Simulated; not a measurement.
# Cl, PBE: a self-consistent calculation at fixed positions

Program: an electronic-structure code (development build), plane waves with its own PAW datasets. The system is an isolated atom, molecule or cluster in a periodic box.

## Input

Lengths are in Å, energies in eV and positions fractional. Keys for the starting density, mixing and convergence are left out.

```yaml
crystal:
  lattice:
    - [7.859184, 0.0, 0.0]
    - [0.0, 5.880281, 0.0]
    - [0.0, 0.0, 7.088883]
  atoms:
    - { symbol: Cl, position: [0.653062, 0.942123, 0.470426] }
kpoints:
  mp_grid: { grid: [1, 1, 1], shift: [0.0, 0.0, 0.0] }
magnetization:
  spin_polarized: false
scf:
  occupations: { method: fermi_dirac }
  lower_state_search: "off"
hamiltonian:
  pseudopotentials: { kind: paw }
  xc: pbe
basis:
  ecutwfc: 420
```

## Result

- Free energy: -1077.9341 eV per cell, -1077.9341 eV per atom (its zero depends on the PAW datasets)
- Energy extrapolated to zero smearing: -1077.7990 eV per cell
- Valence electrons: 7
- k-points at the start of the run: 1
- Spin: not polarised

Electrons near each atom are the smooth valence density's integral over a sphere (radii in Å: Cl 1.28). The spheres may overlap, only waves up to 11 Å⁻¹ are summed, and the values aren't ionic charges.

| Atom | Electrons |
|---|---|
| Cl 1 | 5.82 |

Long-wave Fourier components of the smooth valence density, as its integral over the cell times exp(-iG·r), in electrons:

| h k l | d, Å | Re | Im |
|---|---|---|---|
| 1 0 0 | 7.859 | -3.59 | 5.14 |
| 0 0 1 | 7.089 | -6.01 | -1.13 |
| 0 1 0 | 5.880 | 5.39 | 2.05 |
| 1 0 1 | 5.264 | 3.92 | -3.85 |
| 1 0 -1 | 5.264 | 2.26 | -5.01 |
| 1 1 0 | 4.708 | -4.28 | 2.92 |
| 1 -1 0 | 4.708 | -1.26 | 5.03 |
| 0 1 1 | 4.526 | -4.32 | -2.64 |
| 0 1 -1 | 4.526 | -4.98 | -0.90 |
| 2 0 0 | 3.930 | -1.57 | -4.27 |
| 1 1 1 | 3.922 | 4.18 | -1.83 |
| 1 1 -1 | 3.922 | 3.23 | -3.22 |
| 1 -1 1 | 3.922 | 1.90 | -4.14 |
| 1 -1 -1 | 3.922 | 0.27 | -4.55 |

This state isn't known to be the ground state.
